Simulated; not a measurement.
# NaSe, r2SCAN: a self-consistent calculation at fixed positions

Program: an electronic-structure code (development build), plane waves with its own PAW datasets. The cell is a known structure type with other elements put in, then strained and with its atoms displaced. It was generated, and needn't be a real material.

## Input

Lengths are in Å, energies in eV and positions fractional. Keys for the starting density, mixing and convergence are left out.

```yaml
crystal:
  lattice:
    - [0.076559, 2.889432, 2.903209]
    - [2.958041, 0.051075, 2.928693]
    - [2.997009, 2.953884, 0.012107]
  atoms:
    - { symbol: Na, position: [0.993506, 0.0114, 0.001729] }
    - { symbol: Se, position: [0.492276, 0.492818, 0.502382] }
kpoints:
  mp_grid: { grid: [5, 5, 5], shift: [0.5, 0.5, 0.0] }
magnetization:
  spin_polarized: false
scf:
  occupations: { method: fermi_dirac }
  lower_state_search: "off"
hamiltonian:
  pseudopotentials: { kind: paw }
  xc: r2scan
basis:
  ecutwfc: 500
```

## Result

- Free energy: -6967.8165 eV per cell, -3483.9082 eV per atom (its zero depends on the PAW datasets)
- Energy extrapolated to zero smearing: -6967.7648 eV per cell
- Valence electrons: 25
- k-points at the start of the run: 63
- Spin: not polarised

Electrons near each atom are the smooth valence density's integral over a sphere (radii in Å: Na 1.40, Se 1.40). The spheres may overlap, only waves up to 11 Å⁻¹ are summed, and the values aren't ionic charges.

| Atom | Electrons |
|---|---|
| Na 1 | 8.30 |
| Se 2 | 14.83 |

Long-wave Fourier components of the smooth valence density, as its integral over the cell times exp(-iG·r), in electrons:

| h k l | d, Å | Re | Im |
|---|---|---|---|
| 1 1 1 | 3.419 | -4.74 | -1.22 |
| 0 0 1 | 3.401 | -4.75 | 0.10 |
| 0 1 0 | 3.340 | -4.69 | -1.02 |
| 1 0 0 | 3.302 | -4.64 | -0.28 |
| 0 1 1 | 2.937 | 17.3 | -0.22 |
| 1 1 0 | 2.910 | 17.1 | 0.79 |
| 1 0 1 | 2.894 | 17.1 | 0.55 |
| 1 1 2 | 2.104 | 13.6 | 0.23 |
| 1 2 1 | 2.081 | 13.4 | 0.37 |
| 0 1 -1 | 2.057 | 13.4 | 0.15 |
| 1 0 -1 | 2.054 | 13.4 | 0.79 |
| 2 1 1 | 2.047 | 13.3 | 1.00 |
| 1 -1 0 | 2.022 | 13.2 | 0.63 |
| 1 2 2 | 1.793 | -2.01 | -1.36 |

This state isn't known to be the ground state.
